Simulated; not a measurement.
# Hg2Ca2As2, r2SCAN: a self-consistent calculation at fixed positions

Program: an electronic-structure code (development build), plane waves with its own PAW datasets. The cell is a known structure type with other elements put in, then strained and with its atoms displaced. It was generated, and needn't be a real material.

## Input

Lengths are in Å, energies in eV and positions fractional. Keys for the starting density, mixing and convergence are left out.

```yaml
crystal:
  lattice:
    - [4.693154, 0.045921, 0.131428]
    - [-2.306808, 4.190558, 0.053667]
    - [0.197236, 0.206872, 7.113745]
  atoms:
    - { symbol: Hg, position: [0.349121, 0.647111, 0.267894] }
    - { symbol: Hg, position: [0.651357, 0.325059, 0.750828] }
    - { symbol: Ca, position: [6.5e-05, 0.963431, 0.01467] }
    - { symbol: Ca, position: [0.982481, 0.971754, 0.526753] }
    - { symbol: As, position: [0.347614, 0.669303, 0.733614] }
    - { symbol: As, position: [0.689592, 0.351312, 0.251202] }
kpoints:
  mp_grid: { grid: [5, 4, 3], shift: [0.5, 0.5, 0.5] }
magnetization:
  spin_polarized: false
scf:
  occupations: { method: cold, width: 0.1576 }
  lower_state_search: "off"
hamiltonian:
  pseudopotentials: { kind: paw }
  xc: r2scan
basis:
  ecutwfc: 500
```

## Result

- Free energy: -41031.3455 eV per cell, -6838.5576 eV per atom (its zero depends on the PAW datasets)
- Energy extrapolated to zero smearing: -41031.3462 eV per cell
- Valence electrons: 90
- k-points at the start of the run: 30
- Spin: not polarised

Electrons near each atom are the smooth valence density's integral over a sphere (radii in Å: Hg 1.40, Ca 1.40, As 1.40). The spheres may overlap, only waves up to 11 Å⁻¹ are summed, and the values aren't ionic charges.

| Atom | Electrons |
|---|---|
| Hg 1 | 18.70 |
| Hg 2 | 18.71 |
| Ca 3 | 8.39 |
| Ca 4 | 8.43 |
| As 5 | 14.09 |
| As 6 | 14.08 |

Long-wave Fourier components of the smooth valence density, as its integral over the cell times exp(-iG·r), in electrons:

| h k l | d, Å | Re | Im |
|---|---|---|---|
| 0 0 1 | 7.097 | -3.40 | 0.71 |
| 0 1 0 | 4.208 | -15.7 | 2.31 |
| 1 0 0 | 4.125 | -15.4 | 2.16 |
| 1 -1 0 | 4.066 | -9.57 | -0.42 |
| 0 1 1 | 3.713 | 6.82 | 1.89 |
| 1 0 1 | 3.690 | -2.00 | -0.30 |
| 1 -1 1 | 3.559 | 7.27 | -4.38 |
| 0 0 2 | 3.549 | -37.8 | -2.10 |
| 0 1 -1 | 3.533 | -3.62 | -5.67 |
| 1 -1 -1 | 3.498 | -5.45 | -2.73 |
| 1 0 -1 | 3.454 | 5.14 | 3.25 |
| 1 0 2 | 2.797 | 33.1 | -4.16 |
| 0 1 2 | 2.792 | 32.7 | -0.54 |
| 1 -1 2 | 2.701 | 26.2 | -4.90 |

This state isn't known to be the ground state.
